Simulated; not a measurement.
# Pd4La4Pb2, PBE with spin-orbit coupling: a self-consistent calculation at fixed positions

Program: an electronic-structure code (development build), plane waves with its own PAW datasets. The cell is a known structure type with other elements put in, then strained and with its atoms displaced. It was generated, and needn't be a real material.

## Input

Lengths are in Å, energies in eV and positions fractional. Keys for the starting density, mixing and convergence are left out.

```yaml
crystal:
  lattice:
    - [8.402844, -0.039292, 0.138038]
    - [-0.039292, 8.164653, -0.046922]
    - [0.066438, -0.022584, 3.730929]
  atoms:
    - { symbol: Pd, position: [0.353473, 0.889858, 0.004243] }
    - { symbol: Pd, position: [0.135149, 0.383009, 0.993151] }
    - { symbol: Pd, position: [0.621926, 0.125241, 0.995486] }
    - { symbol: Pd, position: [0.878129, 0.614237, 0.006421] }
    - { symbol: La, position: [0.180436, 0.696638, 0.505493] }
    - { symbol: La, position: [0.319187, 0.181369, 0.47122] }
    - { symbol: La, position: [0.83617, 0.327176, 0.488135] }
    - { symbol: La, position: [0.690204, 0.821258, 0.542029] }
    - { symbol: Pb, position: [0.003646, 0.998043, 0.013765] }
    - { symbol: Pb, position: [0.495972, 0.494402, 0.994859] }
kpoints:
  mp_grid: { grid: [2, 3, 5], shift: [0.5, 0.0, 0.5] }
magnetization:
  noncollinear: true
  spin_orbit: true
scf:
  occupations: { method: fermi_dirac, width: 0.0338 }
hamiltonian:
  pseudopotentials: { kind: paw_fr }
  xc: pbe
basis:
  ecutwfc: 420
```

## Result

- Free energy: -76819.4734 eV per cell, -7681.9473 eV per atom (its zero depends on the PAW datasets)
- Energy extrapolated to zero smearing: -76819.4577 eV per cell
- Valence electrons: 144
- k-points at the start of the run: 15
- Spin: spinor wavefunctions, with every site's spin moment under 0.01 μB

Electrons near each atom are the smooth valence density's integral over a sphere (radii in Å: Pd 1.40, La 1.40, Pb 1.40). The spheres may overlap, only waves up to 11 Å⁻¹ are summed, and the values aren't ionic charges.

| Atom | Electrons |
|---|---|
| Pd 1 | 17.34 |
| Pd 2 | 17.30 |
| Pd 3 | 17.25 |
| Pd 4 | 17.32 |
| La 5 | 8.27 |
| La 6 | 8.27 |
| La 7 | 8.23 |
| La 8 | 8.21 |
| Pb 9 | 12.12 |
| Pb 10 | 12.08 |

Long-wave Fourier components of the smooth valence density, as its integral over the cell times exp(-iG·r), in electrons:

| h k l | d, Å | Re | Im |
|---|---|---|---|
| 1 0 0 | 8.399 | 2.37 | -3.59 |
| 0 1 0 | 8.164 | 0.20 | -1.21 |
| 1 -1 0 | 5.881 | -14.8 | -5.04 |
| 1 1 0 | 5.827 | -14.3 | 0.99 |
| 2 0 0 | 4.199 | -0.23 | 0.86 |
| 0 2 0 | 4.082 | 9.49 | 2.08 |
| 2 -1 0 | 3.748 | 17.9 | 1.47 |
| 0 0 1 | 3.729 | 50.7 | -0.22 |
| 2 1 0 | 3.720 | -22.7 | -4.19 |
| 1 -2 0 | 3.685 | -24.5 | -2.49 |
| 1 2 0 | 3.658 | 24.6 | 0.68 |
| 1 0 1 | 3.452 | -1.46 | -3.53 |
| 0 1 -1 | 3.407 | 0.81 | -0.69 |
| 0 1 1 | 3.377 | -1.62 | -2.17 |

This state isn't known to be the ground state.
